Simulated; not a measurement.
# Ga2Pt2Mn2, PBE +U: a self-consistent calculation at fixed positions

Program: an electronic-structure code (development build), plane waves with its own PAW datasets. The cell matches entry 1523336 of the Crystallography Open Database, at 1.044 times its volume per atom.

## Input

Lengths are in Å, energies in eV and positions fractional. Keys for the starting density, mixing and convergence are left out.

```yaml
crystal:
  lattice:
    - [4.389867, 0.0, 0.0]
    - [-2.194933, 3.801738, 0.0]
    - [0.0, 0.0, 5.655707]
  atoms:
    - { symbol: Ga, position: [0.3333, 0.6667, 0.75] }
    - { symbol: Ga, position: [0.6666, 0.3333, 0.25] }
    - { symbol: Pt, position: [0.3333, 0.6667, 0.25] }
    - { symbol: Pt, position: [0.6666, 0.3333, 0.75] }
    - { symbol: Mn, position: [0.0, 0.0, 0.0] }
    - { symbol: Mn, position: [0.0, 0.0, 0.5] }
kpoints:
  mp_grid: { grid: [5, 5, 3], shift: [0.0, 0.0, 0.0] }
magnetization:
  spin_polarized: false
scf:
  occupations: { method: fermi_dirac }
  lower_state_search: "off"
hamiltonian:
  pseudopotentials: { kind: paw }
  xc: pbe
  hubbard:
    projectors: all-electron-ortho-atomic
    sites: [{ species: Pt, l: d, u_eff: 1.6 }]
basis:
  ecutwfc: 420
```

## Result

- Free energy: -40408.3176 eV per cell, -6734.7196 eV per atom (its zero depends on the PAW datasets)
- Energy extrapolated to zero smearing: -40408.0897 eV per cell
- Valence electrons: 92
- k-points at the start of the run: 18
- Spin: not polarised

Electrons near each atom are the smooth valence density's integral over a sphere (radii in Å: Ga 1.40, Pt 1.40, Mn 1.40). The spheres may overlap, only waves up to 11 Å⁻¹ are summed, and the values aren't ionic charges.

| Atom | Electrons |
|---|---|
| Ga 1 | 12.25 |
| Ga 2 | 12.25 |
| Pt 3 | 17.05 |
| Pt 4 | 17.05 |
| Mn 5 | 14.14 |
| Mn 6 | 14.14 |

Eigenvalues of the Hubbard occupation matrices (for one spin):

- Pt 3 5d: 0.90 0.90 0.90 0.92 0.92
- Pt 4 5d: 0.90 0.90 0.90 0.92 0.92

Long-wave Fourier components of the smooth valence density, as its integral over the cell times exp(-iG·r), in electrons:

| h k l | d, Å | Re | Im |
|---|---|---|---|
| 0 1 0 | 3.802 | 0.34 | 0.00 |
| 1 -1 0 | 3.802 | 0.32 | -0.01 |
| 1 0 0 | 3.802 | 0.32 | -0.01 |
| 0 1 1 | 3.155 | 3.59 | 0.00 |
| 0 1 -1 | 3.155 | -3.59 | 0.00 |
| 1 -1 1 | 3.155 | 3.59 | 0.00 |
| 1 -1 -1 | 3.155 | -3.59 | 0.00 |
| 1 0 1 | 3.155 | -3.59 | 0.00 |
| 1 0 -1 | 3.155 | 3.59 | 0.00 |
| 0 0 2 | 2.828 | -18.2 | 0.00 |
| 0 1 2 | 2.269 | 32.2 | 0.00 |
| 0 1 -2 | 2.269 | 32.2 | 0.00 |
| 1 -1 2 | 2.269 | 32.2 | 0.00 |
| 1 -1 -2 | 2.269 | 32.2 | 0.00 |

This state isn't known to be the ground state.
